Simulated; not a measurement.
# Ni4Ho2Si4, PBE +U: a self-consistent calculation at fixed positions

Program: an electronic-structure code (development build), plane waves with its own PAW datasets. The cell matches entry 1537823 of the Crystallography Open Database, at 1.040 times its volume per atom.

## Input

Lengths are in Å, energies in eV and positions fractional. Keys for the starting density, mixing and convergence are left out.

```yaml
crystal:
  lattice:
    - [0.0, 0.0, 9.65190298]
    - [-3.98962884, 3.98962884, 0.0]
    - [1.99481442, 1.99481442, -4.82595149]
  atoms:
    - { symbol: Ni, position: [0.0, 0.75, 0.5], spin: 2.0 }
    - { symbol: Ni, position: [0.5, 0.25, 0.5], spin: 2.0 }
    - { symbol: Ni, position: [0.0, 0.25, 0.5], spin: 2.0 }
    - { symbol: Ni, position: [0.5, 0.75, 0.5], spin: 2.0 }
    - { symbol: Ho, position: [0.0, 0.0, 0.0], spin: 4.0 }
    - { symbol: Ho, position: [0.5, 0.5, 0.0], spin: 4.0 }
    - { symbol: Si, position: [0.39, 0.0, 0.0] }
    - { symbol: Si, position: [0.89, 0.5, 0.0] }
    - { symbol: Si, position: [0.11, 0.5, 0.0] }
    - { symbol: Si, position: [0.61, 0.0, 0.0] }
kpoints:
  mp_grid: { grid: [4, 3, 6], shift: [0.0, 0.0, 0.5] }
magnetization:
  spin_polarized: true
scf:
  occupations: { method: fermi_dirac }
hamiltonian:
  pseudopotentials: { kind: paw }
  xc: pbe
  hubbard:
    projectors: all-electron-ortho-atomic
    sites:
      - { species: Ho, l: f, u_eff: 3.92 }
      - { species: Ni, l: d, u_eff: 6.06 }
basis:
  ecutwfc: 420
```

## Result

- Free energy: -48536.0759 eV per cell, -4853.6076 eV per atom (its zero depends on the PAW datasets)
- Energy extrapolated to zero smearing: -48536.0228 eV per cell
- Valence electrons: 130
- k-points at the start of the run: 36 (the crystal's symmetry wasn't imposed)
- Spin: collinear
- Total spin moment of the cell: about 10.6 μB

Electrons near each atom are the smooth valence density's integral over a sphere (radii in Å: Ni 1.38, Ho 1.40, Si 1.40). The spheres may overlap, only waves up to 11 Å⁻¹ are summed, and the values aren't ionic charges. The spin moments are the program's own, from other spheres that don't overlap.

| Atom | Electrons | Spin moment, μB |
|---|---|---|
| Ni 1 | 17.88 | 0.09 |
| Ni 2 | 17.73 | 0.84 |
| Ni 3 | 17.71 | 0.87 |
| Ni 4 | 17.71 | 0.87 |
| Ho 5 | 18.83 | 3.98 |
| Ho 6 | 18.83 | 3.99 |
| Si 7 | 3.80 | -0.01 |
| Si 8 | 3.80 | -0.01 |
| Si 9 | 3.80 | -0.01 |
| Si 10 | 3.80 | -0.01 |

Long-wave Fourier components of the smooth valence density, as its integral over the cell times exp(-iG·r), in electrons:

| h k l | d, Å | Re | Im |
|---|---|---|---|
| 0 1 0 | 5.642 | 0.00 | 0.08 |
| 1 0 0 | 4.871 | 0.09 | 0.00 |
| 1 0 -1 | 4.871 | -0.09 | 0.00 |
| 2 0 -1 | 4.826 | -27.9 | 0.00 |
| 1 1 0 | 3.687 | 25.0 | 0.13 |
| 1 -1 -1 | 3.687 | 25.0 | 0.13 |
| 1 1 -1 | 3.687 | 25.0 | -0.13 |
| 1 -1 0 | 3.687 | 25.0 | -0.13 |
| 2 1 -1 | 3.667 | 0.00 | -0.11 |
| 2 -1 -1 | 3.667 | 0.00 | 0.11 |
| 0 0 1 | 2.821 | -23.9 | 0.00 |
| 0 2 0 | 2.821 | -23.9 | 0.00 |
| 3 0 -2 | 2.795 | 0.12 | 0.00 |
| 3 0 -1 | 2.795 | -0.12 | 0.00 |

This state isn't known to be the ground state. An open f shell has many self-consistent states, and a run often ends in a higher one.
